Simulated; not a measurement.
# Mn5Li6Be4, r2SCAN: a self-consistent calculation at fixed positions

Program: an electronic-structure code (development build), plane waves with its own PAW datasets. The system is an isolated atom, molecule or cluster in a periodic box.

## Input

Lengths are in Å, energies in eV and positions fractional. Keys for the starting density, mixing and convergence are left out.

```yaml
crystal:
  lattice:
    - [16.614473, 0.0, 0.0]
    - [0.0, 16.442363, 0.0]
    - [0.0, 0.0, 18.007906]
  atoms:
    - { symbol: Mn, position: [0.645167941, 0.358546271, 0.500003055], spin: 4.5 }
    - { symbol: Li, position: [0.576904205, 0.429488562, 0.397253378] }
    - { symbol: Be, position: [0.616509447, 0.481711263, 0.52520709] }
    - { symbol: Li, position: [0.514823524, 0.373648446, 0.570276576] }
    - { symbol: Mn, position: [0.561587708, 0.548629788, 0.327375531], spin: 4.5 }
    - { symbol: Mn, position: [0.504241479, 0.507592326, 0.503098877], spin: 4.5 }
    - { symbol: Li, position: [0.418105204, 0.40191989, 0.449920973] }
    - { symbol: Li, position: [0.427988861, 0.565011764, 0.396334382] }
    - { symbol: Li, position: [0.615734757, 0.637865992, 0.564706465] }
    - { symbol: Be, position: [0.570470968, 0.577727983, 0.43634478] }
    - { symbol: Be, position: [0.477826721, 0.62049148, 0.521688147] }
    - { symbol: Mn, position: [0.442337481, 0.450789484, 0.672624469], spin: 4.5 }
    - { symbol: Li, position: [0.374681391, 0.514878779, 0.563360745] }
    - { symbol: Be, position: [0.519704484, 0.529901524, 0.606308708] }
    - { symbol: Mn, position: [0.354832059, 0.641453729, 0.493624432], spin: 4.5 }
kpoints:
  mp_grid: { grid: [1, 1, 1], shift: [0.0, 0.0, 0.0] }
magnetization:
  spin_polarized: true
scf:
  occupations: { method: fermi_dirac, width: 0.0185 }
hamiltonian:
  pseudopotentials: { kind: paw }
  xc: r2scan
basis:
  ecutwfc: 500
```

## Result

- Free energy: -21103.0832 eV per cell, -1406.8722 eV per atom (its zero depends on the PAW datasets)
- Energy extrapolated to zero smearing: -21103.0832 eV per cell
- Valence electrons: 101
- k-points at the start of the run: 1
- Spin: collinear
- Total spin moment of the cell: about 19.0 μB

Electrons near each atom are the smooth valence density's integral over a sphere (radii in Å: Mn 1.40, Li 1.40, Be 1.31). The spheres may overlap, only waves up to 11 Å⁻¹ are summed, and the values aren't ionic charges. The spin moments are the program's own, from other spheres that don't overlap.

| Atom | Electrons | Spin moment, μB |
|---|---|---|
| Mn 1 | 13.94 | 3.73 |
| Li 2 | 2.85 | -0.01 |
| Be 3 | 2.26 | -0.16 |
| Li 4 | 2.77 | -0.01 |
| Mn 5 | 14.02 | 3.53 |
| Mn 6 | 15.17 | 2.16 |
| Li 7 | 2.48 | -0.01 |
| Li 8 | 2.81 | 0.00 |
| Li 9 | 2.44 | -0.03 |
| Be 10 | 2.34 | -0.18 |
| Be 11 | 2.36 | -0.15 |
| Mn 12 | 13.87 | 3.92 |
| Li 13 | 2.87 | 0.01 |
| Be 14 | 2.34 | -0.13 |
| Mn 15 | 13.91 | 3.83 |

Long-wave Fourier components of the smooth valence density, as its integral over the cell times exp(-iG·r), in electrons:

| h k l | d, Å | Re | Im |
|---|---|---|---|
| 0 0 1 | 18.008 | -80.9 | -0.23 |
| 1 0 0 | 16.614 | -82.4 | 1.63 |
| 0 1 0 | 16.442 | -83.1 | 1.64 |
| 1 0 1 | 12.211 | 73.0 | -1.31 |
| 1 0 -1 | 12.211 | 55.6 | -1.32 |
| 0 1 1 | 12.142 | 72.4 | -1.27 |
| 0 1 -1 | 12.142 | 57.0 | -1.83 |
| 1 1 0 | 11.687 | 83.6 | -2.31 |
| 1 -1 0 | 11.687 | 55.8 | 0.11 |
| 1 1 1 | 9.803 | -84.0 | 1.08 |
| 1 1 -1 | 9.803 | -53.0 | 2.96 |
| 1 -1 1 | 9.803 | -39.2 | 0.35 |
| 1 -1 -1 | 9.803 | -36.4 | -1.00 |
| 0 0 2 | 9.004 | 41.1 | 0.05 |

This state isn't known to be the ground state.
